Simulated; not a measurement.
# Si2OEu2Pb2, PBE: a self-consistent calculation at fixed positions

Program: an electronic-structure code (development build), plane waves with its own PAW datasets. The cell is a known structure type with other elements put in, at an estimated volume. It was generated, and needn't be a real material.

## Input

Lengths are in Å, energies in eV and positions fractional. Keys for the starting density, mixing and convergence are left out.

```yaml
crystal:
  lattice:
    - [2.74794466, 4.75957712, 0.0]
    - [-2.74794466, 4.75957712, 0.0]
    - [0.0, 0.0, 7.4092006]
  atoms:
    - { symbol: Si, position: [0.0, 0.0, 0.28] }
    - { symbol: Si, position: [0.0, 0.0, 0.72] }
    - { symbol: O, position: [0.0, 0.0, 0.5] }
    - { symbol: Eu, position: [0.3333, 0.3334, 0.5] }
    - { symbol: Eu, position: [0.6667, 0.6666, 0.5] }
    - { symbol: Pb, position: [0.3333, 0.3334, 0.0] }
    - { symbol: Pb, position: [0.6667, 0.6666, 0.0] }
kpoints:
  mp_grid: { grid: [4, 4, 3], shift: [0.0, 0.0, 0.0] }
magnetization:
  spin_polarized: true
scf:
  occupations: { method: fermi_dirac, width: 0.0484 }
hamiltonian:
  pseudopotentials: { kind: paw }
  xc: pbe
basis:
  ecutwfc: 420
```

## Result

- Free energy: -43182.5465 eV per cell, -6168.9352 eV per atom (its zero depends on the PAW datasets)
- Energy extrapolated to zero smearing: -43182.5296 eV per cell
- Valence electrons: 76
- k-points at the start of the run: 14
- Spin: collinear
- Total spin moment of the cell: about 15.0 μB

Electrons near each atom are the smooth valence density's integral over a sphere (radii in Å: Si 1.40, O 0.95, Eu 1.40, Pb 1.40). The spheres may overlap, only waves up to 11 Å⁻¹ are summed, and the values aren't ionic charges. The spin moments are the program's own, from other spheres that don't overlap.

| Atom | Electrons | Spin moment, μB |
|---|---|---|
| Si 1 | 3.92 | -0.01 |
| Si 2 | 3.92 | -0.01 |
| O 3 | 5.92 | 0.03 |
| Eu 4 | 14.89 | 7.06 |
| Eu 5 | 14.89 | 7.06 |
| Pb 6 | 11.94 | 0.02 |
| Pb 7 | 11.94 | 0.02 |

Long-wave Fourier components of the smooth valence density, as its integral over the cell times exp(-iG·r), in electrons:

| h k l | d, Å | Re | Im |
|---|---|---|---|
| 0 0 1 | 7.409 | -12.2 | 0.00 |
| 0 1 0 | 4.760 | -13.6 | 0.00 |
| 1 0 0 | 4.760 | -13.6 | 0.00 |
| 1 1 0 | 4.760 | -13.6 | 0.00 |
| 0 1 1 | 4.005 | -3.30 | 0.00 |
| 0 1 -1 | 4.005 | -3.30 | 0.00 |
| 1 0 1 | 4.005 | -3.30 | 0.00 |
| 1 0 -1 | 4.005 | -3.30 | 0.00 |
| 1 1 1 | 4.005 | -3.30 | 0.00 |
| 1 1 -1 | 4.005 | -3.30 | 0.00 |
| 0 0 2 | 3.705 | 42.2 | 0.00 |
| 0 1 2 | 2.923 | -14.3 | 0.00 |
| 0 1 -2 | 2.923 | -14.3 | 0.00 |
| 1 0 2 | 2.923 | -14.2 | 0.00 |

This state isn't known to be the ground state.
